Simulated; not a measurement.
# Cs4Sn2Ge4, BLYP: a self-consistent calculation at fixed positions

Program: an electronic-structure code (development build), plane waves with its own PAW datasets. The cell is a known structure type with other elements put in, at an estimated volume. It was generated, and needn't be a real material.

## Input

Lengths are in Å, energies in eV and positions fractional. Keys for the starting density, mixing and convergence are left out.

```yaml
crystal:
  lattice:
    - [0.0, 0.0, 6.840905]
    - [7.210352, -3.804165, 3.420453]
    - [7.210352, 3.804165, -3.420453]
  atoms:
    - { symbol: Cs, position: [0.34, 0.0129, 0.6929] }
    - { symbol: Cs, position: [0.66, 0.9871, 0.3071] }
    - { symbol: Cs, position: [0.16, 0.6929, 0.0129] }
    - { symbol: Cs, position: [0.84, 0.3071, 0.9871] }
    - { symbol: Sn, position: [0.25, 0.5, 0.5] }
    - { symbol: Sn, position: [0.75, 0.5, 0.5] }
    - { symbol: Ge, position: [0.3252, 0.773, 0.4234] }
    - { symbol: Ge, position: [0.6748, 0.227, 0.5766] }
    - { symbol: Ge, position: [0.1748, 0.4234, 0.773] }
    - { symbol: Ge, position: [0.8252, 0.5766, 0.227] }
kpoints:
  mp_grid: { grid: [4, 3, 3], shift: [0.5, 0.5, 0.5] }
magnetization:
  spin_polarized: false
scf:
  occupations: { method: fermi_dirac }
  lower_state_search: "off"
hamiltonian:
  pseudopotentials: { kind: paw }
  xc: blyp
basis:
  ecutwfc: 420
```

## Result

- Free energy: -52058.9014 eV per cell, -5205.8901 eV per atom (its zero depends on the PAW datasets)
- Energy extrapolated to zero smearing: -52058.7735 eV per cell
- Valence electrons: 120
- k-points at the start of the run: 12
- Spin: not polarised

Electrons near each atom are the smooth valence density's integral over a sphere (radii in Å: Cs 1.40, Sn 1.40, Ge 1.40). The spheres may overlap, only waves up to 11 Å⁻¹ are summed, and the values aren't ionic charges.

| Atom | Electrons |
|---|---|
| Cs 1 | 6.70 |
| Cs 2 | 6.70 |
| Cs 3 | 6.70 |
| Cs 4 | 6.70 |
| Sn 5 | 12.56 |
| Sn 6 | 12.56 |
| Ge 7 | 12.92 |
| Ge 8 | 12.92 |
| Ge 9 | 12.92 |
| Ge 10 | 12.92 |

Long-wave Fourier components of the smooth valence density, as its integral over the cell times exp(-iG·r), in electrons:

| h k l | d, Å | Re | Im |
|---|---|---|---|
| 0 1 1 | 7.210 | 34.4 | 0.00 |
| 0 0 1 | 6.729 | -34.9 | 0.00 |
| 0 1 0 | 6.729 | -34.9 | 0.00 |
| 1 0 -2 | 4.157 | -22.5 | 0.00 |
| 1 2 0 | 4.157 | 22.5 | 0.00 |
| 1 -1 -1 | 4.157 | 22.5 | 0.00 |
| 1 1 1 | 4.157 | -22.5 | 0.00 |
| 0 1 2 | 4.064 | -24.0 | 0.00 |
| 0 2 1 | 4.064 | -24.0 | 0.00 |
| 0 1 -1 | 3.804 | -13.9 | 0.00 |
| 0 2 2 | 3.605 | -28.6 | 0.00 |
| 2 1 -1 | 3.421 | 38.8 | 0.00 |
| 0 0 2 | 3.365 | 11.5 | 0.00 |
| 0 2 0 | 3.365 | 11.5 | 0.00 |

This state isn't known to be the ground state.
